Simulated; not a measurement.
# Cs3Lu, PBE with spin-orbit coupling: a self-consistent calculation at fixed positions

Program: an electronic-structure code (development build), plane waves with its own PAW datasets. The cell is a known structure type with other elements put in, at an estimated volume. It was generated, and needn't be a real material.

## Input

Lengths are in Å, energies in eV and positions fractional. Keys for the starting density, mixing and convergence are left out.

```yaml
crystal:
  lattice:
    - [5.299529, 0.0, 0.0]
    - [0.0, 5.299529, 0.0]
    - [0.0, 0.0, 5.299529]
  atoms:
    - { symbol: Cs, position: [0.0, 0.5, 0.5] }
    - { symbol: Cs, position: [0.5, 0.0, 0.5] }
    - { symbol: Cs, position: [0.5, 0.5, 0.0] }
    - { symbol: Lu, position: [0.0, 0.0, 0.0] }
kpoints:
  mp_grid: { grid: [4, 4, 4], shift: [0.0, 0.0, 0.0] }
magnetization:
  noncollinear: true
  spin_orbit: true
scf:
  occupations: { method: fermi_dirac }
hamiltonian:
  pseudopotentials: { kind: paw_fr }
  xc: pbe
basis:
  ecutwfc: 420
```

## Result

- Free energy: -31769.9473 eV per cell, -7942.4868 eV per atom (its zero depends on the PAW datasets)
- Energy extrapolated to zero smearing: -31769.8343 eV per cell
- Valence electrons: 52
- k-points at the start of the run: 10
- Spin: spinor wavefunctions, with every site's spin moment under 0.01 μB

Electrons near each atom are the smooth valence density's integral over a sphere (radii in Å: Cs 1.40, Lu 1.40). The spheres may overlap, only waves up to 11 Å⁻¹ are summed, and the values aren't ionic charges.

| Atom | Electrons |
|---|---|
| Cs 1 | 6.75 |
| Cs 2 | 6.75 |
| Cs 3 | 6.75 |
| Lu 4 | 22.83 |

Long-wave Fourier components of the smooth valence density, as its integral over the cell times exp(-iG·r), in electrons:

| h k l | d, Å | Re | Im |
|---|---|---|---|
| 0 0 1 | 5.300 | 15.7 | 0.00 |
| 0 1 0 | 5.300 | 15.7 | 0.00 |
| 1 0 0 | 5.300 | 15.7 | 0.00 |
| 0 1 1 | 3.747 | 14.8 | 0.00 |
| 0 1 -1 | 3.747 | 14.8 | 0.00 |
| 1 0 1 | 3.747 | 14.8 | 0.00 |
| 1 0 -1 | 3.747 | 14.8 | 0.00 |
| 1 1 0 | 3.747 | 14.8 | 0.00 |
| 1 -1 0 | 3.747 | 14.8 | 0.00 |
| 1 1 1 | 3.060 | 26.3 | 0.00 |
| 1 1 -1 | 3.060 | 26.3 | 0.00 |
| 1 -1 1 | 3.060 | 26.3 | 0.00 |
| 1 -1 -1 | 3.060 | 26.3 | 0.00 |
| 0 0 2 | 2.650 | 22.5 | 0.00 |

This state isn't known to be the ground state.
